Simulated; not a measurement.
# NSnCa3, r2SCAN: a self-consistent calculation at fixed positions

Program: an electronic-structure code (development build), plane waves with its own PAW datasets. The cell is strained, with displaced atoms. It was generated, and needn't be a real material.

## Input

Lengths are in Å, energies in eV and positions fractional. Keys for the starting density, mixing and convergence are left out.

```yaml
crystal:
  lattice:
    - [4.88242, 0.011176, 0.044534]
    - [0.011176, 4.895286, -0.031729]
    - [0.044534, -0.031729, 4.788037]
  atoms:
    - { symbol: "N", position: [0.997152, 0.999195, 0.006274] }
    - { symbol: Sn, position: [0.49758, 0.490103, 0.494648] }
    - { symbol: Ca, position: [0.997866, 0.491527, 0.495912] }
    - { symbol: Ca, position: [0.498442, 0.987014, 0.490716] }
    - { symbol: Ca, position: [0.500645, 0.512097, 0.998985] }
kpoints:
  mp_grid: { grid: [4, 4, 4], shift: [0.0, 0.0, 0.0] }
magnetization:
  spin_polarized: false
scf:
  occupations: { method: tetrahedron }
  lower_state_search: "off"
hamiltonian:
  pseudopotentials: { kind: paw }
  xc: r2scan
basis:
  ecutwfc: 500
```

## Result

- Free energy: -11878.8166 eV per cell, -2375.7633 eV per atom (its zero depends on the PAW datasets)
- Valence electrons: 49
- k-points at the start of the run: 36
- Spin: not polarised

Electrons near each atom are the smooth valence density's integral over a sphere (radii in Å: N 1.02, Sn 1.40, Ca 1.40). The spheres may overlap, only waves up to 11 Å⁻¹ are summed, and the values aren't ionic charges.

| Atom | Electrons |
|---|---|
| N 1 | 4.29 |
| Sn 2 | 13.37 |
| Ca 3 | 8.86 |
| Ca 4 | 8.85 |
| Ca 5 | 8.93 |

Long-wave Fourier components of the smooth valence density, as the integral over the cell of the density times exp(-iG·r), in electrons:

| h k l | d, Å | Re | Im |
|---|---|---|---|
| 0 1 0 | 4.895 | -14.4 | 0.11 |
| 1 0 0 | 4.882 | -14.5 | -0.03 |
| 0 0 1 | 4.787 | -14.3 | -1.15 |
| 1 1 0 | 3.465 | 7.04 | -0.68 |
| 1 0 1 | 3.450 | 6.99 | 0.54 |
| 1 -1 0 | 3.448 | 7.02 | 0.76 |
| 0 1 -1 | 3.445 | 7.02 | 0.96 |
| 0 1 1 | 3.400 | 6.94 | 0.80 |
| 1 0 -1 | 3.387 | 6.89 | -0.11 |
| 1 -1 1 | 2.828 | 11.5 | 0.28 |
| 1 1 1 | 2.812 | 11.4 | 0.00 |
| 1 1 -1 | 2.802 | 11.4 | -0.20 |
| 1 -1 -1 | 2.769 | 11.2 | 0.09 |
| 0 2 0 | 2.447 | 22.9 | 1.34 |

This state isn't known to be the ground state.
